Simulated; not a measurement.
# Hg2Tl2O8, PBE: a self-consistent calculation at fixed positions

Program: an electronic-structure code (development build), plane waves with its own PAW datasets. The cell is a known structure type with other elements put in, then strained and with its atoms displaced. It was generated, and needn't be a real material.

## Input

Lengths are in Å, energies in eV and positions fractional. Keys for the starting density, mixing and convergence are left out.

```yaml
crystal:
  lattice:
    - [-0.005414, 5.721455, -0.024736]
    - [5.735112, -0.005414, -0.005393]
    - [2.870795, 2.885298, -6.359469]
  atoms:
    - { symbol: Hg, position: [0.816136, 0.61224, 0.761453] }
    - { symbol: Hg, position: [0.131098, 0.370872, 0.227924] }
    - { symbol: Tl, position: [0.39295, 0.143069, 0.718572] }
    - { symbol: Tl, position: [0.577766, 0.89845, 0.270908] }
    - { symbol: O, position: [0.187779, 0.254744, 0.878959] }
    - { symbol: O, position: [0.763257, 0.937416, 0.428154] }
    - { symbol: O, position: [0.45164, 0.779553, 0.893183] }
    - { symbol: O, position: [0.304078, 0.63711, 0.382672] }
    - { symbol: O, position: [0.905323, 0.770915, 0.072406] }
    - { symbol: O, position: [0.193359, 0.058363, 0.618082] }
    - { symbol: O, position: [0.5755, 0.177783, 0.069561] }
    - { symbol: O, position: [0.684882, 0.369901, 0.599898] }
kpoints:
  mp_grid: { grid: [4, 4, 3], shift: [0.5, 0.5, 0.5] }
magnetization:
  spin_polarized: false
scf:
  occupations: { method: fermi_dirac }
  lower_state_search: "off"
hamiltonian:
  pseudopotentials: { kind: paw }
  xc: pbe
basis:
  ecutwfc: 420
```

## Result

- Free energy: -55020.3334 eV per cell, -4585.0278 eV per atom (its zero depends on the PAW datasets)
- Energy extrapolated to zero smearing: -55020.0705 eV per cell
- Valence electrons: 114
- k-points at the start of the run: 24
- Spin: not polarised

Electrons near each atom are the smooth valence density's integral over a sphere (radii in Å: Hg 1.40, Tl 1.40, O 0.95). The spheres may overlap, only waves up to 11 Å⁻¹ are summed, and the values aren't ionic charges.

| Atom | Electrons |
|---|---|
| Hg 1 | 18.20 |
| Hg 2 | 18.15 |
| Tl 3 | 13.14 |
| Tl 4 | 12.40 |
| O 5 | 5.72 |
| O 6 | 5.47 |
| O 7 | 5.40 |
| O 8 | 5.53 |
| O 9 | 5.29 |
| O 10 | 5.62 |
| O 11 | 5.65 |
| O 12 | 5.60 |

Long-wave Fourier components of the smooth valence density, as its integral over the cell times exp(-iG·r), in electrons:

| h k l | d, Å | Re | Im |
|---|---|---|---|
| 0 0 1 | 6.344 | 0.89 | 3.40 |
| 1 0 1 | 5.232 | -7.19 | -5.40 |
| 0 1 1 | 5.230 | -4.96 | -2.30 |
| 0 1 0 | 5.222 | -3.10 | -2.38 |
| 1 0 0 | 5.199 | -3.67 | 0.58 |
| 1 -1 0 | 4.054 | 4.24 | 0.03 |
| 1 1 1 | 4.047 | 8.76 | 2.24 |
| 1 -1 1 | 3.424 | 44.3 | 9.51 |
| 1 1 2 | 3.423 | 42.5 | 11.4 |
| 1 0 2 | 3.415 | -1.37 | -0.62 |
| 1 -1 -1 | 3.409 | -43.0 | -9.99 |
| 0 1 2 | 3.407 | -4.13 | 1.54 |
| 0 1 -1 | 3.401 | -1.79 | 2.06 |
| 1 1 0 | 3.400 | -39.2 | -2.70 |

This state isn't known to be the ground state.
